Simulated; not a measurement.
# Si2ThMn2, PBE with spin-orbit coupling: a self-consistent calculation at fixed positions

Program: an electronic-structure code (development build), plane waves with its own PAW datasets. The cell is strained, with displaced atoms. It was generated, and needn't be a real material.

## Input

Lengths are in Å, energies in eV and positions fractional. Keys for the starting density, mixing and convergence are left out.

```yaml
crystal:
  lattice:
    - [-0.003809, 4.04358, 0.035868]
    - [4.023165, -0.003809, 0.074834]
    - [1.911924, 1.973031, -5.203606]
  atoms:
    - { symbol: Si, position: [0.368328, 0.375315, 0.252579] }
    - { symbol: Si, position: [0.627411, 0.614269, 0.762284] }
    - { symbol: Th, position: [0.016444, 0.983447, 0.004076] }
    - { symbol: Mn, position: [0.760783, 0.253706, 0.494667] }
    - { symbol: Mn, position: [0.244353, 0.741855, 0.501683] }
kpoints:
  mp_grid: { grid: [5, 5, 4], shift: [0.0, 0.0, 0.5] }
magnetization:
  noncollinear: true
  spin_orbit: true
scf:
  occupations: { method: fermi_dirac }
hamiltonian:
  pseudopotentials: { kind: paw_fr }
  xc: pbe
basis:
  ecutwfc: 420
```

## Result

- Free energy: -22378.9770 eV per cell, -4475.7954 eV per atom (its zero depends on the PAW datasets)
- Energy extrapolated to zero smearing: -22378.8486 eV per cell
- Valence electrons: 50
- k-points at the start of the run: 50
- Spin: spinor wavefunctions, with every site's spin moment under 0.01 μB

Electrons near each atom are the smooth valence density's integral over a sphere (radii in Å: Si 1.40, Th 1.40, Mn 1.40). The spheres may overlap, only waves up to 11 Å⁻¹ are summed, and the values aren't ionic charges.

| Atom | Electrons |
|---|---|
| Si 1 | 3.76 |
| Si 2 | 3.67 |
| Th 3 | 8.53 |
| Mn 4 | 14.72 |
| Mn 5 | 14.72 |

Long-wave Fourier components of the smooth valence density, as its integral over the cell times exp(-iG·r), in electrons:

| h k l | d, Å | Re | Im |
|---|---|---|---|
| 0 0 1 | 5.256 | -18.2 | -0.52 |
| 0 1 0 | 3.803 | 2.09 | 0.51 |
| 1 0 0 | 3.796 | 4.38 | -0.66 |
| 1 0 1 | 3.751 | 2.16 | -0.64 |
| 0 1 1 | 3.710 | 3.38 | 0.49 |
| 1 -1 0 | 2.854 | -15.0 | -0.13 |
| 1 1 1 | 2.848 | -14.9 | -0.28 |
| 0 1 -1 | 2.692 | 5.13 | 0.47 |
| 1 0 -1 | 2.671 | 2.54 | -0.12 |
| 0 0 2 | 2.628 | 20.2 | 0.45 |
| 1 0 2 | 2.625 | 3.77 | -0.50 |
| 0 1 2 | 2.594 | 3.70 | 0.09 |
| 1 1 0 | 2.546 | 21.0 | -0.04 |
| 1 -1 1 | 2.523 | 20.9 | -0.91 |

A later search on this cell and these settings reached a state 110 meV per atom lower, so the state above isn't the ground state.
